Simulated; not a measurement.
# SeO2Dy2, r2SCAN: a self-consistent calculation at fixed positions

Program: an electronic-structure code (development build), plane waves with its own PAW datasets. The cell is a known structure type with other elements put in, at an estimated volume. It was generated, and needn't be a real material.

## Input

Lengths are in Å, energies in eV and positions fractional. Keys for the starting density, mixing and convergence are left out.

```yaml
crystal:
  lattice:
    - [0.0, 3.873272, 0.0]
    - [3.873272, 0.0, 0.0]
    - [1.936636, 1.936636, -6.122265]
  atoms:
    - { symbol: Se, position: [0.0, 0.0, 0.0] }
    - { symbol: O, position: [0.25, 0.75, 0.5] }
    - { symbol: O, position: [0.75, 0.25, 0.5] }
    - { symbol: Dy, position: [0.33839, 0.33839, 0.32322] }
    - { symbol: Dy, position: [0.66161, 0.66161, 0.67678] }
kpoints:
  mp_grid: { grid: [5, 5, 3], shift: [0.5, 0.5, 0.0] }
magnetization:
  spin_polarized: false
scf:
  occupations: { method: cold, width: 0.0561 }
hamiltonian:
  pseudopotentials: { kind: paw }
  xc: r2scan
basis:
  ecutwfc: 500
```

## Result

- Free energy: -27852.2117 eV per cell, -5570.4423 eV per atom (its zero depends on the PAW datasets)
- Energy extrapolated to zero smearing: -27852.1980 eV per cell
- Valence electrons: 68
- k-points at the start of the run: 24
- Spin: not polarised

Electrons near each atom are the smooth valence density's integral over a sphere (radii in Å: Se 1.40, O 0.95, Dy 1.40). The spheres may overlap, only waves up to 11 Å⁻¹ are summed, and the values aren't ionic charges.

| Atom | Electrons |
|---|---|
| Se 1 | 15.01 |
| O 2 | 5.80 |
| O 3 | 5.80 |
| Dy 4 | 17.92 |
| Dy 5 | 17.92 |

Long-wave Fourier components of the smooth valence density, as its integral over the cell times exp(-iG·r), in electrons:

| h k l | d, Å | Re | Im |
|---|---|---|---|
| 0 0 1 | 6.122 | -12.3 | 0.00 |
| 0 1 0 | 3.693 | -2.69 | 0.00 |
| 0 1 1 | 3.693 | -2.65 | 0.00 |
| 1 0 0 | 3.693 | -2.69 | 0.00 |
| 1 0 1 | 3.693 | -2.65 | 0.00 |
| 0 0 2 | 3.061 | 4.89 | 0.00 |
| 0 1 2 | 2.810 | 34.4 | 0.00 |
| 0 1 -1 | 2.810 | 34.4 | 0.00 |
| 1 0 2 | 2.810 | 34.4 | 0.00 |
| 1 0 -1 | 2.810 | 34.4 | 0.00 |
| 1 1 1 | 2.739 | 25.1 | 0.00 |
| 1 -1 0 | 2.739 | 25.1 | 0.00 |
| 1 1 0 | 2.500 | 7.80 | 0.00 |
| 1 1 2 | 2.500 | 7.73 | 0.00 |

This state isn't known to be the ground state.
